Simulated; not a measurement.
# NiN2, PBE +U: a self-consistent calculation at fixed positions

Program: an electronic-structure code (development build), plane waves with its own PAW datasets. The cell is a crystal's, with a point defect. It was generated, and needn't be a real material.

## Input

Lengths are in Å, energies in eV and positions fractional. Keys for the starting density, mixing and convergence are left out.

```yaml
crystal:
  lattice:
    - [-1.995675, 0.082177, 1.938317]
    - [1.952336, -0.004732, 1.894978]
    - [-0.086909, 3.987434, 0.077445]
  atoms:
    - { symbol: Ni, position: [0.987442, 0.053144, 0.024447] }
    - { symbol: "N", position: [0.022873, 0.01299, 0.513981] }
    - { symbol: "N", position: [0.457171, 0.465567, 0.957641] }
kpoints:
  mp_grid: { grid: [6, 7, 5], shift: [0.0, 0.0, 0.5] }
magnetization:
  spin_polarized: false
scf:
  occupations: { method: fermi_dirac }
  lower_state_search: "off"
hamiltonian:
  pseudopotentials: { kind: paw }
  xc: pbe
  hubbard:
    projectors: all-electron-ortho-atomic
    sites: [{ species: Ni, l: d, u_eff: 2.73 }]
basis:
  ecutwfc: 420
```

## Result

- Free energy: -6600.2344 eV per cell, -2200.0781 eV per atom (its zero depends on the PAW datasets)
- Energy extrapolated to zero smearing: -6600.1905 eV per cell
- Valence electrons: 28
- k-points at the start of the run: 106
- Spin: not polarised

Electrons near each atom are the smooth valence density's integral over a sphere (radii in Å: Ni 1.38, N 1.02). The spheres may overlap, only waves up to 11 Å⁻¹ are summed, and the values aren't ionic charges.

| Atom | Electrons |
|---|---|
| Ni 1 | 18.74 |
| N 2 | 4.33 |
| N 3 | 4.78 |

Eigenvalues of the Hubbard occupation matrices (for one spin):

- Ni 1 3d: 0.65 0.72 0.93 0.95 0.96

Long-wave Fourier components of the smooth valence density, as the integral over the cell of the density times exp(-iG·r), in electrons:

| h k l | d, Å | Re | Im |
|---|---|---|---|
| 0 0 1 | 3.982 | 14.7 | -0.91 |
| 1 0 0 | 2.777 | 12.9 | -0.24 |
| 0 1 0 | 2.720 | 12.1 | -5.11 |
| 1 0 1 | 2.343 | 7.16 | -1.65 |
| 0 1 -1 | 2.248 | 6.53 | -1.99 |
| 0 1 1 | 2.244 | 5.64 | -6.12 |
| 1 0 -1 | 2.218 | 6.41 | 2.72 |
| 0 0 2 | 1.991 | 13.5 | -2.44 |
| 1 -1 0 | 1.972 | 13.2 | 4.12 |
| 1 1 0 | 1.915 | 13.1 | -2.13 |
| 1 -1 1 | 1.798 | 9.15 | 3.20 |
| 1 1 1 | 1.753 | 8.19 | -2.23 |
| 1 -1 -1 | 1.738 | 7.73 | 4.57 |
| 1 1 -1 | 1.700 | 8.98 | -0.45 |

This state isn't known to be the ground state. Spin polarisation was switched off, and a magnetic state may lie much lower.
